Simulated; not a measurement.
# Br4Rb2I2Pd, a composed functional: a self-consistent calculation at fixed positions

Program: an electronic-structure code (development build), plane waves with its own PAW datasets. The cell is disordered. It was generated, and needn't be a real material.

## Input

Lengths are in Å, energies in eV and positions fractional. Keys for the starting density, mixing and convergence are left out.

```yaml
crystal:
  lattice:
    - [6.299613, -0.099892, 0.158644]
    - [-1.483632, 7.445384, 2.394724]
    - [0.707815, 1.312062, 7.888804]
  atoms:
    - { symbol: Br, position: [0.577996, 0.76355, 0.681018] }
    - { symbol: Br, position: [0.984385, 0.18103, 0.408632] }
    - { symbol: Br, position: [0.913232, 0.504902, 0.690426] }
    - { symbol: Br, position: [0.661021, 0.100864, 0.756247] }
    - { symbol: Rb, position: [0.078968, 0.837505, 0.881609] }
    - { symbol: Rb, position: [0.483984, 0.49552, 0.41384] }
    - { symbol: I, position: [0.170522, 0.873397, 0.322527] }
    - { symbol: I, position: [0.407001, 0.325261, 0.047914] }
    - { symbol: Pd, position: [0.721378, 0.036753, 0.154351] }
kpoints:
  mp_grid: { grid: [3, 3, 3], shift: [0.5, 0.5, 0.5] }
magnetization:
  spin_polarized: false
scf:
  occupations: { method: gaussian, width: 0.0298 }
  lower_state_search: "off"
hamiltonian:
  pseudopotentials: { kind: paw }
  xc: { exchange: r2scan, correlation: pbesol }
basis:
  ecutwfc: 500
```

## Result

- Free energy: -39838.7088 eV per cell, -4426.5232 eV per atom (its zero depends on the PAW datasets)
- Energy extrapolated to zero smearing: -39838.7058 eV per cell
- Valence electrons: 98
- k-points at the start of the run: 14
- Spin: not polarised

Electrons near each atom are the smooth valence density's integral over a sphere (radii in Å: Br 1.40, Rb 1.40, I 1.40, Pd 1.40). The spheres may overlap, only waves up to 11 Å⁻¹ are summed, and the values aren't ionic charges.

| Atom | Electrons |
|---|---|
| Br 1 | 6.00 |
| Br 2 | 6.01 |
| Br 3 | 5.98 |
| Br 4 | 5.96 |
| Rb 5 | 7.45 |
| Rb 6 | 7.45 |
| I 7 | 14.97 |
| I 8 | 14.94 |
| Pd 9 | 16.85 |

Long-wave Fourier components of the smooth valence density, as its integral over the cell times exp(-iG·r), in electrons:

| h k l | d, Å | Re | Im |
|---|---|---|---|
| 0 0 1 | 7.065 | 6.61 | -16.7 |
| 0 1 0 | 6.915 | 18.0 | -3.17 |
| 0 1 1 | 6.755 | 0.19 | -29.0 |
| 1 0 0 | 6.033 | -6.37 | 1.68 |
| 1 -1 0 | 5.308 | 3.26 | -3.18 |
| 1 0 1 | 5.183 | -18.1 | 3.87 |
| 1 -1 -1 | 4.624 | 2.24 | 2.80 |
| 1 1 1 | 4.385 | 2.72 | 11.7 |
| 1 0 -1 | 4.160 | -2.62 | 1.32 |
| 0 1 -1 | 4.083 | 10.6 | 2.45 |
| 1 1 0 | 4.039 | 18.1 | 21.2 |
| 0 1 2 | 3.984 | -30.5 | -15.1 |
| 1 -1 1 | 3.944 | 4.74 | -6.32 |
| 0 2 1 | 3.904 | 3.98 | -3.14 |

This state isn't known to be the ground state.
